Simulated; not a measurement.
# Ir4P2, PBE: a self-consistent calculation at fixed positions

Program: an electronic-structure code (development build), plane waves with its own PAW datasets. The cell is a crystal's, with a point defect. It was generated, and needn't be a real material.

## Input

Lengths are in Å, energies in eV and positions fractional. Keys for the starting density, mixing and convergence are left out.

```yaml
crystal:
  lattice:
    - [-2.654001, 5.370365, 2.643579]
    - [2.662929, -0.002612, 2.65773]
    - [2.662715, 2.690738, -0.002398]
  atoms:
    - { symbol: Ir, position: [0.121303, 0.381914, 0.255505] }
    - { symbol: Ir, position: [0.61937, 0.8703, 0.244067] }
    - { symbol: P, position: [0.376706, 0.12626, 0.743121] }
    - { symbol: Ir, position: [0.881309, 0.636131, 0.748221] }
    - { symbol: P, position: [0.987538, 0.001803, 0.012433] }
    - { symbol: Ir, position: [0.493403, 0.486948, 0.002537] }
kpoints:
  mp_grid: { grid: [3, 6, 6], shift: [0.5, 0.0, 0.5] }
magnetization:
  spin_polarized: false
scf:
  occupations: { method: fermi_dirac }
  lower_state_search: "off"
hamiltonian:
  pseudopotentials: { kind: paw }
  xc: pbe
basis:
  ecutwfc: 420
```

## Result

- Free energy: -49247.0469 eV per cell, -8207.8411 eV per atom (its zero depends on the PAW datasets)
- Energy extrapolated to zero smearing: -49246.9790 eV per cell
- Valence electrons: 78
- k-points at the start of the run: 54
- Spin: not polarised

Electrons near each atom are the smooth valence density's integral over a sphere (radii in Å: Ir 1.40, P 1.39). The spheres may overlap, only waves up to 11 Å⁻¹ are summed, and the values aren't ionic charges.

| Atom | Electrons |
|---|---|
| Ir 1 | 16.81 |
| Ir 2 | 17.03 |
| P 3 | 5.61 |
| Ir 4 | 16.86 |
| P 5 | 6.45 |
| Ir 6 | 17.62 |

Long-wave Fourier components of the smooth valence density, as its integral over the cell times exp(-iG·r), in electrons:

| h k l | d, Å | Re | Im |
|---|---|---|---|
| 1 0 0 | 6.147 | -2.91 | 6.89 |
| 1 0 1 | 3.240 | -15.1 | 6.71 |
| 0 1 1 | 3.213 | -14.0 | -5.37 |
| 0 1 0 | 3.211 | -14.6 | 6.21 |
| 1 -1 0 | 3.085 | 11.6 | 8.12 |
| 0 0 1 | 3.084 | 11.9 | -8.69 |
| 1 1 1 | 3.081 | 10.6 | 9.44 |
| 2 0 0 | 3.074 | 14.0 | -7.22 |
| 2 0 1 | 2.689 | -17.7 | 0.25 |
| 1 -1 -1 | 2.661 | -17.5 | -0.69 |
| 1 1 0 | 2.655 | -17.5 | 1.81 |
| 2 -1 0 | 2.454 | -2.39 | -4.50 |
| 2 1 1 | 2.449 | -1.77 | -7.59 |
| 1 0 -1 | 2.441 | -2.62 | -5.06 |

This state isn't known to be the ground state.
